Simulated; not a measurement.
# Fe4Mn4P4, PBE: a self-consistent calculation at fixed positions

Program: an electronic-structure code (development build), plane waves with its own PAW datasets. The cell is a known structure type with other elements put in, then strained and with its atoms displaced. It was generated, and needn't be a real material.

## Input

Lengths are in Å, energies in eV and positions fractional. Keys for the starting density, mixing and convergence are left out.

```yaml
crystal:
  lattice:
    - [6.044865, -0.003098, 0.015827]
    - [-0.001814, 3.532417, 0.02805]
    - [0.017837, 0.053986, 6.782437]
  atoms:
    - { symbol: Fe, position: [0.117817, 0.247579, 0.406214] }
    - { symbol: Fe, position: [0.361643, 0.758922, 0.93614] }
    - { symbol: Fe, position: [0.625461, 0.211056, 0.044338] }
    - { symbol: Fe, position: [0.883728, 0.717246, 0.565867] }
    - { symbol: Mn, position: [0.054001, 0.293934, 0.825286] }
    - { symbol: Mn, position: [0.477186, 0.786344, 0.353343] }
    - { symbol: Mn, position: [0.522143, 0.317468, 0.654053] }
    - { symbol: Mn, position: [0.9622, 0.74048, 0.11808] }
    - { symbol: P, position: [0.808413, 0.25205, 0.400467] }
    - { symbol: P, position: [0.725471, 0.733585, 0.891017] }
    - { symbol: P, position: [0.269146, 0.251915, 0.148764] }
    - { symbol: P, position: [0.209138, 0.730781, 0.607052] }
kpoints:
  mp_grid: { grid: [3, 5, 3], shift: [0.0, 0.5, 0.0] }
magnetization:
  spin_polarized: false
scf:
  occupations: { method: fermi_dirac }
  lower_state_search: "off"
hamiltonian:
  pseudopotentials: { kind: paw }
  xc: pbe
basis:
  ecutwfc: 420
```

## Result

- Free energy: -36541.0209 eV per cell, -3045.0851 eV per atom (its zero depends on the PAW datasets)
- Energy extrapolated to zero smearing: -36540.6971 eV per cell
- Valence electrons: 144
- k-points at the start of the run: 23
- Spin: not polarised

Electrons near each atom are the smooth valence density's integral over a sphere (radii in Å: Fe 1.40, Mn 1.40, P 1.39). The spheres may overlap, only waves up to 11 Å⁻¹ are summed, and the values aren't ionic charges.

| Atom | Electrons |
|---|---|
| Fe 1 | 17.15 |
| Fe 2 | 16.28 |
| Fe 3 | 16.46 |
| Fe 4 | 16.87 |
| Mn 5 | 14.66 |
| Mn 6 | 14.54 |
| Mn 7 | 14.56 |
| Mn 8 | 14.77 |
| P 9 | 5.92 |
| P 10 | 5.61 |
| P 11 | 5.50 |
| P 12 | 5.58 |

Long-wave Fourier components of the smooth valence density, as its integral over the cell times exp(-iG·r), in electrons:

| h k l | d, Å | Re | Im |
|---|---|---|---|
| 0 0 1 | 6.782 | 1.39 | 2.22 |
| 1 0 0 | 6.045 | 2.40 | -2.43 |
| 1 0 1 | 4.524 | -8.33 | -0.56 |
| 1 0 -1 | 4.501 | -8.15 | 0.52 |
| 0 1 0 | 3.532 | -5.20 | 1.20 |
| 0 0 2 | 3.391 | 20.6 | 2.96 |
| 0 1 1 | 3.153 | 13.3 | -7.74 |
| 0 1 -1 | 3.112 | -3.87 | 11.5 |
| 1 -1 0 | 3.051 | -3.70 | -0.43 |
| 1 1 0 | 3.048 | -7.35 | -0.20 |
| 2 0 0 | 3.022 | 31.6 | -1.70 |
| 1 0 2 | 2.964 | 23.8 | 4.45 |
| 1 0 -2 | 2.951 | -25.9 | 8.00 |
| 1 1 1 | 2.797 | 12.2 | 11.8 |

This state isn't known to be the ground state.
